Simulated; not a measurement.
# Cu2Ga2Se4, PBEsol: a self-consistent calculation at fixed positions

Program: an electronic-structure code (development build), plane waves with its own PAW datasets. The cell is a known structure type with other elements put in, then strained and with its atoms displaced. It was generated, and needn't be a real material.

## Input

Lengths are in Å, energies in eV and positions fractional. Keys for the starting density, mixing and convergence are left out.

```yaml
crystal:
  lattice:
    - [-0.165947, 5.333133, 0.081348]
    - [5.419611, -0.165947, -0.06605]
    - [2.691512, 2.503932, -5.380483]
  atoms:
    - { symbol: Cu, position: [0.997237, 0.041638, 0.978556], spin: 1, spin_axis: [-0.88384, 0.44287, -0.15066] }
    - { symbol: Cu, position: [0.690972, 0.236052, 0.493737], spin: 1, spin_axis: [0.80154, -0.48189, 0.35399] }
    - { symbol: Ga, position: [0.497153, 0.50151, 0.994413] }
    - { symbol: Ga, position: [0.266339, 0.755713, 0.480651] }
    - { symbol: Se, position: [0.426267, 0.403478, 0.743956] }
    - { symbol: Se, position: [0.524923, 0.094098, 0.26004] }
    - { symbol: Se, position: [0.85642, 0.838433, 0.791354] }
    - { symbol: Se, position: [0.179846, 0.640778, 0.224591] }
kpoints:
  mp_grid: { grid: [4, 4, 4], shift: [0.5, 0.5, 0.5] }
magnetization:
  noncollinear: true
  spin_orbit: false
scf:
  occupations: { method: fermi_dirac }
hamiltonian:
  pseudopotentials: { kind: paw }
  xc: pbesol
basis:
  ecutwfc: 420
```

## Result

- Free energy: -42358.1657 eV per cell, -5294.7707 eV per atom (its zero depends on the PAW datasets)
- Energy extrapolated to zero smearing: -42358.1656 eV per cell
- Valence electrons: 128
- k-points at the start of the run: 32
- Spin: spinor wavefunctions, with every site's spin moment under 0.01 μB

Electrons near each atom are the smooth valence density's integral over a sphere (radii in Å: Cu 1.40, Ga 1.40, Se 1.40). The spheres may overlap, only waves up to 11 Å⁻¹ are summed, and the values aren't ionic charges.

| Atom | Electrons |
|---|---|
| Cu 1 | 18.65 |
| Cu 2 | 18.55 |
| Ga 3 | 13.24 |
| Ga 4 | 13.30 |
| Se 5 | 15.54 |
| Se 6 | 15.96 |
| Se 7 | 15.39 |
| Se 8 | 15.39 |

Long-wave Fourier components of the smooth valence density, as its integral over the cell times exp(-iG·r), in electrons:

| h k l | d, Å | Re | Im |
|---|---|---|---|
| 0 0 1 | 5.385 | 4.33 | 0.40 |
| 0 1 1 | 4.880 | 4.24 | 1.97 |
| 1 0 0 | 4.829 | -12.6 | -0.57 |
| 0 1 0 | 4.791 | 5.98 | -3.48 |
| 1 0 1 | 4.719 | 2.54 | 1.90 |
| 1 -1 0 | 3.917 | 1.37 | -4.55 |
| 1 1 1 | 3.684 | -0.69 | 0.73 |
| 1 -1 -1 | 3.226 | 48.7 | -39.1 |
| 1 -1 1 | 3.112 | 48.2 | 54.8 |
| 1 1 0 | 3.047 | 43.6 | 39.2 |
| 1 1 2 | 3.034 | 44.6 | -30.6 |
| 0 1 2 | 3.023 | 6.03 | -2.95 |
| 1 0 -1 | 3.017 | 27.3 | -8.83 |
| 0 1 -1 | 2.961 | 2.89 | 10.3 |

This state isn't known to be the ground state.
